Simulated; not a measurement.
# Na6Ir2O6, r2SCAN: a self-consistent calculation at fixed positions

Program: an electronic-structure code (development build), plane waves with its own PAW datasets. The cell is a known structure type with other elements put in, at an estimated volume. It was generated, and needn't be a real material.

## Input

Lengths are in Å, energies in eV and positions fractional. Keys for the starting density, mixing and convergence are left out.

```yaml
crystal:
  lattice:
    - [5.832999, 0.0, 0.0]
    - [0.497918, 5.970745, 0.0]
    - [0.081283, 2.779831, 5.830049]
  atoms:
    - { symbol: Na, position: [0.4366, 0.2585, 0.7445] }
    - { symbol: Na, position: [0.5634, 0.7415, 0.2555] }
    - { symbol: Ir, position: [0.359, 0.1907, 0.3115] }
    - { symbol: Ir, position: [0.641, 0.8093, 0.6885] }
    - { symbol: Na, position: [0.8556, 0.2345, 0.0237] }
    - { symbol: Na, position: [0.1444, 0.7655, 0.9763] }
    - { symbol: O, position: [0.3075, 0.923, 0.6242] }
    - { symbol: O, position: [0.6925, 0.077, 0.3758] }
    - { symbol: O, position: [0.2556, 0.47, 0.3429] }
    - { symbol: O, position: [0.7444, 0.53, 0.6571] }
    - { symbol: O, position: [0.246, 0.1008, 0.0995] }
    - { symbol: O, position: [0.754, 0.8992, 0.9005] }
    - { symbol: Na, position: [0.0629, 0.7683, 0.4444] }
    - { symbol: Na, position: [0.9371, 0.2317, 0.5556] }
kpoints:
  mp_grid: { grid: [3, 4, 3], shift: [0.0, 0.5, 0.5] }
magnetization:
  spin_polarized: false
scf:
  occupations: { method: methfessel_paxton, width: 0.1208 }
  lower_state_search: "off"
hamiltonian:
  pseudopotentials: { kind: paw }
  xc: r2scan
basis:
  ecutwfc: 500
```

## Result

- Free energy: -36236.1853 eV per cell, -2588.2990 eV per atom (its zero depends on the PAW datasets)
- Energy extrapolated to zero smearing: -36236.1831 eV per cell
- Valence electrons: 124
- k-points at the start of the run: 18
- Spin: not polarised

Electrons near each atom are the smooth valence density's integral over a sphere (radii in Å: Na 1.40, Ir 1.40, O 0.95). The spheres may overlap, only waves up to 11 Å⁻¹ are summed, and the values aren't ionic charges.

| Atom | Electrons |
|---|---|
| Na 1 | 8.35 |
| Na 2 | 8.35 |
| Ir 3 | 16.80 |
| Ir 4 | 16.80 |
| Na 5 | 8.39 |
| Na 6 | 8.39 |
| O 7 | 5.72 |
| O 8 | 5.72 |
| O 9 | 5.76 |
| O 10 | 5.76 |
| O 11 | 5.74 |
| O 12 | 5.74 |
| Na 13 | 8.40 |
| Na 14 | 8.40 |

Long-wave Fourier components of the smooth valence density, as its integral over the cell times exp(-iG·r), in electrons:

| h k l | d, Å | Re | Im |
|---|---|---|---|
| 0 0 1 | 5.830 | -15.6 | 0.00 |
| 1 0 0 | 5.811 | -12.4 | 0.00 |
| 0 1 0 | 5.389 | 20.6 | 0.00 |
| 0 1 1 | 5.238 | -12.3 | 0.00 |
| 1 0 -1 | 4.170 | 25.9 | 0.00 |
| 1 1 0 | 4.133 | -15.0 | 0.00 |
| 1 0 1 | 4.064 | -15.1 | 0.00 |
| 1 1 1 | 4.013 | 16.9 | 0.00 |
| 1 -1 0 | 3.792 | 4.62 | 0.00 |
| 1 -1 -1 | 3.778 | -1.02 | 0.00 |
| 0 1 -1 | 3.311 | 12.5 | 0.00 |
| 0 1 2 | 3.205 | 4.44 | 0.00 |
| 0 2 1 | 2.983 | -21.6 | 0.00 |
| 1 1 -1 | 2.964 | 2.66 | 0.00 |

This state isn't known to be the ground state.
